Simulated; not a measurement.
# Sr2Cl2F2, a composed functional: a self-consistent calculation at fixed positions

Program: an electronic-structure code (development build), plane waves with its own PAW datasets. The cell is a crystal's, with a point defect. It was generated, and needn't be a real material.

## Input

Lengths are in Å, energies in eV and positions fractional. Keys for the starting density, mixing and convergence are left out.

```yaml
crystal:
  lattice:
    - [4.078357, -0.042403, 0.014402]
    - [-0.042403, 4.10579, 0.007547]
    - [0.024287, 0.012727, 6.740323]
  atoms:
    - { symbol: Sr, position: [0.254368, 0.244793, 0.198978] }
    - { symbol: Sr, position: [0.743778, 0.739518, 0.803183] }
    - { symbol: Cl, position: [0.742548, 0.236671, 0.998664] }
    - { symbol: F, position: [0.255822, 0.749829, 0.998054] }
    - { symbol: F, position: [0.250595, 0.254131, 0.636696] }
    - { symbol: Cl, position: [0.734489, 0.751899, 0.354882] }
kpoints:
  mp_grid: { grid: [5, 5, 3], shift: [0.0, 0.0, 0.5] }
magnetization:
  spin_polarized: false
scf:
  occupations: { method: gaussian, width: 0.0114 }
  lower_state_search: "off"
hamiltonian:
  pseudopotentials: { kind: paw }
  xc: { exchange: b88, correlation: pbe }
basis:
  ecutwfc: 420
```

## Result

- Free energy: -10910.9490 eV per cell, -1818.4915 eV per atom (its zero depends on the PAW datasets)
- Energy extrapolated to zero smearing: -10910.9490 eV per cell
- Valence electrons: 48
- k-points at the start of the run: 38
- Spin: not polarised

Electrons near each atom are the smooth valence density's integral over a sphere (radii in Å: Sr 1.40, Cl 1.28, F 0.96). The spheres may overlap, only waves up to 11 Å⁻¹ are summed, and the values aren't ionic charges.

| Atom | Electrons |
|---|---|
| Sr 1 | 8.25 |
| Sr 2 | 8.23 |
| Cl 3 | 6.64 |
| F 4 | 6.75 |
| F 5 | 6.65 |
| Cl 6 | 6.28 |

Long-wave Fourier components of the smooth valence density, as its integral over the cell times exp(-iG·r), in electrons:

| h k l | d, Å | Re | Im |
|---|---|---|---|
| 0 0 1 | 6.740 | 9.89 | 0.35 |
| 0 1 0 | 4.105 | 0.09 | -0.10 |
| 1 0 0 | 4.078 | -1.39 | -2.72 |
| 0 1 1 | 3.512 | -2.11 | 2.29 |
| 0 1 -1 | 3.500 | 2.82 | 3.65 |
| 1 0 1 | 3.500 | -2.69 | 0.02 |
| 1 0 -1 | 3.478 | 2.12 | -0.49 |
| 0 0 2 | 3.370 | -0.26 | -1.52 |
| 1 -1 0 | 2.924 | 9.05 | 0.44 |
| 1 1 0 | 2.863 | -8.82 | -0.37 |
| 1 -1 1 | 2.684 | -10.8 | 1.42 |
| 1 -1 -1 | 2.680 | -10.9 | -1.60 |
| 1 1 1 | 2.643 | 10.7 | -1.40 |
| 1 1 -1 | 2.628 | 10.5 | 1.63 |

This state isn't known to be the ground state.
